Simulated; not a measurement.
# HgSi2Ni2, r2SCAN: a self-consistent calculation at fixed positions

Program: an electronic-structure code (development build), plane waves with its own PAW datasets. The cell is a known structure type with other elements put in, then strained and with its atoms displaced. It was generated, and needn't be a real material.

## Input

Lengths are in Å, energies in eV and positions fractional. Keys for the starting density, mixing and convergence are left out.

```yaml
crystal:
  lattice:
    - [-0.00645, 4.041539, 0.069709]
    - [4.078758, -0.00645, 0.03099]
    - [1.997282, 1.930104, -5.013047]
  atoms:
    - { symbol: Hg, position: [0.996814, 0.91435, 0.011918] }
    - { symbol: Si, position: [0.396253, 0.438652, 0.264767] }
    - { symbol: Si, position: [0.6363, 0.585412, 0.79047] }
    - { symbol: Ni, position: [0.783966, 0.256691, 0.511641] }
    - { symbol: Ni, position: [0.282788, 0.723566, 0.528892] }
kpoints:
  mp_grid: { grid: [5, 5, 4], shift: [0.0, 0.0, 0.0] }
magnetization:
  spin_polarized: false
scf:
  occupations: { method: tetrahedron }
  lower_state_search: "off"
hamiltonian:
  pseudopotentials: { kind: paw }
  xc: r2scan
basis:
  ecutwfc: 500
```

## Result

- Free energy: -26795.6544 eV per cell, -5359.1309 eV per atom (its zero depends on the PAW datasets)
- Valence electrons: 64
- k-points at the start of the run: 51
- Spin: not polarised

Electrons near each atom are the smooth valence density's integral over a sphere (radii in Å: Hg 1.40, Si 1.40, Ni 1.38). The spheres may overlap, only waves up to 11 Å⁻¹ are summed, and the values aren't ionic charges.

| Atom | Electrons |
|---|---|
| Hg 1 | 18.55 |
| Si 2 | 3.58 |
| Si 3 | 3.40 |
| Ni 4 | 17.61 |
| Ni 5 | 17.71 |

Long-wave Fourier components of the smooth valence density, as its integral over the cell times exp(-iG·r), in electrons:

| h k l | d, Å | Re | Im |
|---|---|---|---|
| 0 0 1 | 5.061 | -15.0 | 2.77 |
| 0 1 0 | 3.803 | 6.30 | 7.59 |
| 1 0 0 | 3.797 | 12.2 | 0.53 |
| 0 1 1 | 3.763 | 12.9 | 6.88 |
| 1 0 1 | 3.708 | 13.5 | -0.60 |
| 1 -1 0 | 2.875 | -13.3 | 1.15 |
| 1 1 1 | 2.865 | -13.3 | 12.2 |
| 1 0 -1 | 2.635 | 10.4 | 1.24 |
| 0 1 -1 | 2.619 | 13.4 | 7.15 |
| 0 1 2 | 2.580 | 10.9 | 3.73 |
| 1 0 2 | 2.547 | 8.85 | -0.46 |
| 1 1 0 | 2.532 | 33.8 | 1.97 |
| 0 0 2 | 2.530 | 33.5 | -7.46 |
| 1 -1 -1 | 2.515 | 33.8 | -8.17 |

This state isn't known to be the ground state.
